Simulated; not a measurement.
# Br6Au2Rb2, r2SCAN: a self-consistent calculation at fixed positions

Program: an electronic-structure code (development build), plane waves with its own PAW datasets. The cell is disordered. It was generated, and needn't be a real material.

## Input

Lengths are in Å, energies in eV and positions fractional. Keys for the starting density, mixing and convergence are left out.

```yaml
crystal:
  lattice:
    - [6.189151, -0.791357, 0.028351]
    - [-0.727222, 8.678757, -0.572797]
    - [0.595674, -0.016682, 6.724896]
  atoms:
    - { symbol: Br, position: [0.388668, 0.051473, 0.202747] }
    - { symbol: Br, position: [0.587902, 0.830554, 0.932216] }
    - { symbol: Au, position: [0.561218, 0.710244, 0.497099] }
    - { symbol: Rb, position: [0.996569, 0.490505, 0.316353] }
    - { symbol: Rb, position: [0.141944, 0.936727, 0.70315] }
    - { symbol: Au, position: [0.426943, 0.324092, 0.517099] }
    - { symbol: Br, position: [0.710814, 0.078873, 0.500432] }
    - { symbol: Br, position: [0.362513, 0.31594, 0.968072] }
    - { symbol: Br, position: [0.781552, 0.208685, 0.92545] }
    - { symbol: Br, position: [0.930741, 0.878068, 0.214673] }
kpoints:
  mp_grid: { grid: [3, 2, 3], shift: [0.5, 0.5, 0.0] }
magnetization:
  spin_polarized: false
scf:
  occupations: { method: methfessel_paxton, width: 0.0933 }
  lower_state_search: "off"
hamiltonian:
  pseudopotentials: { kind: paw }
  xc: r2scan
basis:
  ecutwfc: 500
```

## Result

- Free energy: -49641.2132 eV per cell, -4964.1213 eV per atom (its zero depends on the PAW datasets)
- Energy extrapolated to zero smearing: -49641.2114 eV per cell
- Valence electrons: 98
- k-points at the start of the run: 9
- Spin: not polarised

Electrons near each atom are the smooth valence density's integral over a sphere (radii in Å: Br 1.40, Au 1.40, Rb 1.40). The spheres may overlap, only waves up to 11 Å⁻¹ are summed, and the values aren't ionic charges.

| Atom | Electrons |
|---|---|
| Br 1 | 5.92 |
| Br 2 | 5.97 |
| Au 3 | 17.58 |
| Rb 4 | 7.44 |
| Rb 5 | 7.45 |
| Au 6 | 17.56 |
| Br 7 | 5.96 |
| Br 8 | 5.93 |
| Br 9 | 5.93 |
| Br 10 | 5.96 |

Long-wave Fourier components of the smooth valence density, as its integral over the cell times exp(-iG·r), in electrons:

| h k l | d, Å | Re | Im |
|---|---|---|---|
| 0 1 0 | 8.521 | 5.19 | -3.07 |
| 0 0 1 | 6.711 | -25.5 | -3.12 |
| 1 0 0 | 6.083 | -27.0 | 2.03 |
| 1 -1 0 | 5.510 | 17.2 | 1.08 |
| 0 1 -1 | 5.426 | 8.80 | -8.22 |
| 0 1 1 | 5.131 | 13.3 | -0.07 |
| 1 0 1 | 4.694 | 21.5 | -5.82 |
| 1 1 0 | 4.534 | -5.43 | 6.13 |
| 1 -1 1 | 4.504 | -15.9 | 3.68 |
| 1 0 -1 | 4.340 | 17.0 | 5.85 |
| 0 2 0 | 4.261 | -15.1 | 12.6 |
| 1 -1 -1 | 4.049 | -13.4 | -6.56 |
| 1 -2 0 | 3.881 | 13.6 | -6.58 |
| 1 1 1 | 3.807 | 2.03 | 10.7 |

This state isn't known to be the ground state.
